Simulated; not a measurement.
# I2Ni4, a composed functional: a self-consistent calculation at fixed positions

Program: an electronic-structure code (development build), plane waves with its own PAW datasets. The cell is a known structure type with other elements put in, then strained and with its atoms displaced. It was generated, and needn't be a real material.

## Input

Lengths are in Å, energies in eV and positions fractional. Keys for the starting density, mixing and convergence are left out.

```yaml
crystal:
  lattice:
    - [3.490882, -0.002901, -0.003337]
    - [-0.005023, 5.998625, -0.006849]
    - [-0.005332, -0.00632, 5.579168]
  atoms:
    - { symbol: I, position: [0.995846, 0.993469, 0.00722] }
    - { symbol: I, position: [0.495307, 0.495721, 0.503727] }
    - { symbol: Ni, position: [0.007479, 0.3407, 0.236848] }
    - { symbol: Ni, position: [0.495266, 0.144826, 0.749244] }
    - { symbol: Ni, position: [0.005135, 0.657571, 0.753766] }
    - { symbol: Ni, position: [0.505399, 0.863423, 0.263906] }
kpoints:
  mp_grid: { grid: [3, 2, 2], shift: [0, 0, 0] }
magnetization:
  spin_polarized: false
scf:
  occupations: { method: fermi_dirac }
hamiltonian:
  pseudopotentials: { kind: paw }
  xc:
    exchange: pbe
    correlation: pbe
    exx: [{ coeff: 0.351, omega: 1.051 }, { coeff: 0.03 }]
basis:
  ecutwfc: 420
```

## Result

The hybrid ran on the mesh above. Its free energy and density were then corrected to a 5×3×3 mesh, by adding the change that a PBE run showed between the two meshes.

- Free energy: -38381.7200 eV per cell, -6396.9533 eV per atom (its zero depends on the PAW datasets)
- Valence electrons: 106
- k-points at the start of the run: 8
- Spin: not polarised

Electrons near each atom are the smooth valence density's integral over a sphere (radii in Å: I 1.40, Ni 1.38). The spheres may overlap, only waves up to 11 Å⁻¹ are summed, and the values aren't ionic charges.

| Atom | Electrons |
|---|---|
| I 1 | 15.47 |
| I 2 | 15.40 |
| Ni 3 | 17.64 |
| Ni 4 | 17.65 |
| Ni 5 | 17.69 |
| Ni 6 | 17.69 |

Long-wave Fourier components of the smooth valence density, as its integral over the cell times exp(-iG·r), in electrons:

| h k l | d, Å | Re | Im |
|---|---|---|---|
| 0 1 0 | 5.999 | 2.99 | -0.45 |
| 0 0 1 | 5.579 | 0.22 | -0.20 |
| 0 1 -1 | 4.090 | 25.0 | 0.73 |
| 0 1 1 | 4.081 | 21.0 | -2.48 |
| 1 0 0 | 3.491 | -0.01 | -1.14 |
| 1 -1 0 | 3.019 | -11.3 | 0.15 |
| 1 1 0 | 3.015 | -13.0 | 2.28 |
| 0 2 0 | 2.999 | 3.48 | 1.52 |
| 1 0 -1 | 2.962 | 21.7 | 1.13 |
| 1 0 1 | 2.957 | 23.1 | -0.23 |
| 0 0 2 | 2.790 | -33.7 | -0.69 |
| 1 -1 -1 | 2.656 | -42.0 | 0.45 |
| 1 1 -1 | 2.656 | 40.8 | -0.78 |
| 1 -1 1 | 2.655 | 42.0 | -1.05 |

This state isn't known to be the ground state.
